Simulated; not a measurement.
# Ca7Pd2Tl3, a composed functional: a self-consistent calculation at fixed positions

Program: an electronic-structure code (development build), plane waves with its own PAW datasets. The cell is a known structure type with other elements put in, at an estimated volume. It was generated, and needn't be a real material.

## Input

Lengths are in Å, energies in eV and positions fractional. Keys for the starting density, mixing and convergence are left out.

```yaml
crystal:
  lattice:
    - [4.984499, 0.0, 0.0]
    - [2.492249, -12.593641, 0.0]
    - [0.0, 0.0, -4.964154]
  atoms:
    - { symbol: Ca, position: [0.0, 0.0, 0.0] }
    - { symbol: Pd, position: [0.1027, 0.7946, 0.0] }
    - { symbol: Pd, position: [0.8973, 0.2054, 0.0] }
    - { symbol: Ca, position: [0.40004, 0.19992, 0.0] }
    - { symbol: Ca, position: [0.59996, 0.80008, 0.0] }
    - { symbol: Ca, position: [0.1982, 0.6036, 0.0] }
    - { symbol: Ca, position: [0.8018, 0.3964, 0.0] }
    - { symbol: Tl, position: [0.29317, 0.41366, 0.5] }
    - { symbol: Tl, position: [0.70683, 0.58634, 0.5] }
    - { symbol: Tl, position: [0.5, 0.0, 0.5] }
    - { symbol: Ca, position: [0.0998, 0.8004, 0.5] }
    - { symbol: Ca, position: [0.9002, 0.1996, 0.5] }
kpoints:
  mp_grid: { grid: [4, 2, 4], shift: [0.5, 0.0, 0.5] }
magnetization:
  spin_polarized: false
scf:
  occupations: { method: cold, width: 0.1271 }
  lower_state_search: "off"
hamiltonian:
  pseudopotentials: { kind: paw }
  xc: { exchange: r2scan, correlation: pbe }
basis:
  ecutwfc: 500
```

## Result

- Free energy: -61092.6761 eV per cell, -5091.0563 eV per atom (its zero depends on the PAW datasets)
- Energy extrapolated to zero smearing: -61092.6740 eV per cell
- Valence electrons: 145
- k-points at the start of the run: 8
- Spin: not polarised

Electrons near each atom are the smooth valence density's integral over a sphere (radii in Å: Ca 1.40, Pd 1.40, Tl 1.40). The spheres may overlap, only waves up to 11 Å⁻¹ are summed, and the values aren't ionic charges.

| Atom | Electrons |
|---|---|
| Ca 1 | 8.61 |
| Pd 2 | 17.86 |
| Pd 3 | 17.86 |
| Ca 4 | 8.69 |
| Ca 5 | 8.69 |
| Ca 6 | 8.59 |
| Ca 7 | 8.59 |
| Tl 8 | 11.30 |
| Tl 9 | 11.30 |
| Tl 10 | 11.32 |
| Ca 11 | 8.70 |
| Ca 12 | 8.70 |

Long-wave Fourier components of the smooth valence density, as its integral over the cell times exp(-iG·r), in electrons:

| h k l | d, Å | Re | Im |
|---|---|---|---|
| 0 1 0 | 12.594 | 7.05 | 0.00 |
| 0 2 0 | 6.297 | -20.2 | 0.00 |
| 0 0 1 | 4.964 | 23.2 | 0.00 |
| 1 0 0 | 4.890 | 21.3 | 0.00 |
| 1 1 0 | 4.890 | 21.3 | 0.00 |
| 0 1 1 | 4.618 | 10.8 | 0.00 |
| 0 1 -1 | 4.618 | 10.8 | 0.00 |
| 1 2 0 | 4.286 | -10.7 | 0.00 |
| 1 -1 0 | 4.286 | -10.7 | 0.00 |
| 0 3 0 | 4.198 | -21.6 | 0.00 |
| 0 2 1 | 3.898 | -30.4 | 0.00 |
| 0 2 -1 | 3.898 | -30.4 | 0.00 |
| 1 3 0 | 3.543 | -31.5 | 0.00 |
| 1 -2 0 | 3.543 | -31.6 | 0.00 |

This state isn't known to be the ground state.
